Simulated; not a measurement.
# Na2Sb2O6, HSE06: a self-consistent calculation at fixed positions

Program: an electronic-structure code (development build), plane waves with its own PAW datasets. The cell is strained, with displaced atoms. It was generated, and needn't be a real material.

## Input

Lengths are in Å, energies in eV and positions fractional. Keys for the starting density, mixing and convergence are left out.

```yaml
crystal:
  lattice:
    - [2.702887, 4.681532, 0.007454]
    - [-2.74657, 4.706752, 0.022006]
    - [-1.8e-05, -3.112385, 5.481118]
  atoms:
    - { symbol: Na, position: [0.64657, 0.618179, 0.920558] }
    - { symbol: Na, position: [0.352877, 0.365895, 0.081703] }
    - { symbol: Sb, position: [0.849551, 0.829092, 0.532475] }
    - { symbol: Sb, position: [0.208493, 0.147806, 0.494993] }
    - { symbol: O, position: [0.827919, 0.013085, 0.281245] }
    - { symbol: O, position: [0.401912, 0.869357, 0.322199] }
    - { symbol: O, position: [0.043304, 0.420212, 0.296694] }
    - { symbol: O, position: [0.236469, 0.914507, 0.677763] }
    - { symbol: O, position: [0.55224, 0.196296, 0.718431] }
    - { symbol: O, position: [0.935864, 0.574133, 0.720149] }
kpoints:
  mp_grid: { grid: [2, 2, 2], shift: [0, 0, 0] }
magnetization:
  spin_polarized: false
scf:
  occupations: { method: fermi_dirac }
hamiltonian:
  pseudopotentials: { kind: paw }
  xc: hse06
basis:
  ecutwfc: 420
```

## Result

The hybrid ran on the mesh above. Its free energy and density were then corrected to a 4×4×4 mesh, by adding the change that a PBE run showed between the two meshes.

- Free energy: -19350.9626 eV per cell, -1935.0963 eV per atom (its zero depends on the PAW datasets)
- Valence electrons: 84
- k-points at the start of the run: 8
- Spin: not polarised

Electrons near each atom are the smooth valence density's integral over a sphere (radii in Å: Na 1.40, Sb 1.40, O 0.95). The spheres may overlap, only waves up to 11 Å⁻¹ are summed, and the values aren't ionic charges.

| Atom | Electrons |
|---|---|
| Na 1 | 8.35 |
| Na 2 | 8.23 |
| Sb 3 | 13.37 |
| Sb 4 | 14.92 |
| O 5 | 5.62 |
| O 6 | 6.08 |
| O 7 | 5.74 |
| O 8 | 5.75 |
| O 9 | 5.83 |
| O 10 | 5.70 |

Long-wave Fourier components of the smooth valence density, as the integral over the cell of the density times exp(-iG·r), in electrons:

| h k l | d, Å | Re | Im |
|---|---|---|---|
| 0 0 1 | 5.491 | -19.9 | 2.04 |
| 0 1 0 | 4.557 | 7.37 | 1.38 |
| 1 0 0 | 4.513 | 3.87 | -3.06 |
| 1 1 -1 | 4.507 | 8.75 | 1.50 |
| 0 1 -1 | 4.089 | -16.5 | -0.32 |
| 1 1 0 | 4.089 | -18.5 | 0.45 |
| 1 0 -1 | 4.081 | -10.5 | 6.27 |
| 0 1 1 | 3.118 | -26.0 | -4.22 |
| 1 0 1 | 3.093 | -20.3 | 1.94 |
| 1 1 -2 | 3.086 | -22.1 | -1.27 |
| 0 0 2 | 2.745 | 1.78 | -1.95 |
| 1 -1 0 | 2.725 | 15.3 | -7.40 |
| 1 2 -1 | 2.725 | 17.5 | -0.06 |
| 1 1 1 | 2.704 | 9.40 | 1.21 |

This state isn't known to be the ground state.
